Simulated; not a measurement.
# Mn2Nb2Ge2, PBE: a self-consistent calculation at fixed positions

Program: an electronic-structure code (development build), plane waves with its own PAW datasets. The cell is a known structure type with other elements put in, then strained and with its atoms displaced. It was generated, and needn't be a real material.

## Input

Lengths are in Å, energies in eV and positions fractional. Keys for the starting density, mixing and convergence are left out.

```yaml
crystal:
  lattice:
    - [4.063261, -0.03455, 0.106082]
    - [-0.03455, 4.146236, 0.057916]
    - [0.160803, 0.087792, 6.104459]
  atoms:
    - { symbol: Mn, position: [0.006781, 0.977861, 0.984891] }
    - { symbol: Mn, position: [0.524457, 0.475553, 0.002501] }
    - { symbol: Nb, position: [0.536973, 0.99259, 0.731322] }
    - { symbol: Nb, position: [0.992979, 0.490802, 0.277737] }
    - { symbol: Ge, position: [0.467553, 0.969763, 0.301709] }
    - { symbol: Ge, position: [0.985378, 0.43855, 0.725315] }
kpoints:
  mp_grid: { grid: [5, 4, 3], shift: [0.0, 0.5, 0.0] }
magnetization:
  spin_polarized: false
scf:
  occupations: { method: fermi_dirac }
  lower_state_search: "off"
hamiltonian:
  pseudopotentials: { kind: paw }
  xc: pbe
basis:
  ecutwfc: 420
```

## Result

- Free energy: -25492.3139 eV per cell, -4248.7190 eV per atom (its zero depends on the PAW datasets)
- Energy extrapolated to zero smearing: -25492.2427 eV per cell
- Valence electrons: 84
- k-points at the start of the run: 30
- Spin: not polarised

Electrons near each atom are the smooth valence density's integral over a sphere (radii in Å: Mn 1.40, Nb 1.40, Ge 1.40). The spheres may overlap, only waves up to 11 Å⁻¹ are summed, and the values aren't ionic charges.

| Atom | Electrons |
|---|---|
| Mn 1 | 14.78 |
| Mn 2 | 14.77 |
| Nb 3 | 11.44 |
| Nb 4 | 11.24 |
| Ge 5 | 13.01 |
| Ge 6 | 13.19 |

Long-wave Fourier components of the smooth valence density, as its integral over the cell times exp(-iG·r), in electrons:

| h k l | d, Å | Re | Im |
|---|---|---|---|
| 0 0 1 | 6.096 | 18.1 | 1.69 |
| 0 1 0 | 4.144 | 0.68 | -2.41 |
| 1 0 0 | 4.059 | 0.54 | 2.56 |
| 0 1 1 | 3.475 | 3.46 | -2.69 |
| 1 0 1 | 3.464 | -3.09 | 7.52 |
| 0 1 -1 | 3.382 | -6.11 | 2.51 |
| 1 0 -1 | 3.299 | 5.47 | -4.62 |
| 0 0 2 | 3.048 | -9.38 | 5.35 |
| 1 -1 0 | 2.926 | -11.6 | -0.45 |
| 1 1 0 | 2.874 | -9.46 | -6.43 |
| 1 1 1 | 2.659 | 23.7 | 3.38 |
| 1 -1 1 | 2.656 | 20.3 | -4.27 |
| 1 -1 -1 | 2.620 | 28.2 | -6.08 |
| 1 1 -1 | 2.544 | 24.6 | 1.80 |

This state isn't known to be the ground state.
